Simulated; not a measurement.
# ThPd2Ge2, PBE: a self-consistent calculation at fixed positions

Program: an electronic-structure code (development build), plane waves with its own PAW datasets. The cell matches entry 1539345 of the Crystallography Open Database, at 0.978 times its volume per atom.

## Input

Lengths are in Å, energies in eV and positions fractional. Keys for the starting density, mixing and convergence are left out.

```yaml
crystal:
  lattice:
    - [0.0, 4.263269, 0.0]
    - [4.263269, 0.0, 0.0]
    - [2.131634, 2.131634, -5.014676]
  atoms:
    - { symbol: Th, position: [0.0, 0.0, 0.0] }
    - { symbol: Pd, position: [0.75, 0.25, 0.5] }
    - { symbol: Pd, position: [0.25, 0.75, 0.5] }
    - { symbol: Ge, position: [0.375, 0.375, 0.25] }
    - { symbol: Ge, position: [0.625, 0.625, 0.75] }
kpoints:
  mp_grid: { grid: [5, 5, 4], shift: [0.0, 0.0, 0.0] }
magnetization:
  spin_polarized: false
scf:
  occupations: { method: fermi_dirac }
  lower_state_search: "off"
hamiltonian:
  pseudopotentials: { kind: paw }
  xc: pbe
basis:
  ecutwfc: 420
```

## Result

- Free energy: -35773.2222 eV per cell, -7154.6444 eV per atom (its zero depends on the PAW datasets)
- Energy extrapolated to zero smearing: -35773.1831 eV per cell
- Valence electrons: 76
- k-points at the start of the run: 33
- Spin: not polarised

Electrons near each atom are the smooth valence density's integral over a sphere (radii in Å: Th 1.40, Pd 1.40, Ge 1.40). The spheres may overlap, only waves up to 11 Å⁻¹ are summed, and the values aren't ionic charges.

| Atom | Electrons |
|---|---|
| Th 1 | 8.47 |
| Pd 2 | 17.63 |
| Pd 3 | 17.63 |
| Ge 4 | 13.39 |
| Ge 5 | 13.39 |

Long-wave Fourier components of the smooth valence density, as its integral over the cell times exp(-iG·r), in electrons:

| h k l | d, Å | Re | Im |
|---|---|---|---|
| 0 0 1 | 5.015 | -22.8 | 0.00 |
| 0 1 0 | 3.924 | -9.73 | 0.00 |
| 0 1 1 | 3.924 | -9.73 | 0.00 |
| 1 0 0 | 3.924 | -9.73 | 0.00 |
| 1 0 1 | 3.924 | -9.73 | 0.00 |
| 1 1 1 | 3.015 | -0.28 | 0.00 |
| 1 -1 0 | 3.015 | -0.28 | 0.00 |
| 0 1 2 | 2.631 | 15.4 | 0.00 |
| 1 0 2 | 2.631 | 15.4 | 0.00 |
| 0 1 -1 | 2.631 | 15.4 | 0.00 |
| 1 0 -1 | 2.631 | 15.4 | 0.00 |
| 1 1 0 | 2.584 | 23.0 | 0.00 |
| 1 1 2 | 2.584 | 23.0 | 0.00 |
| 1 -1 1 | 2.584 | 23.0 | 0.00 |

This state isn't known to be the ground state.
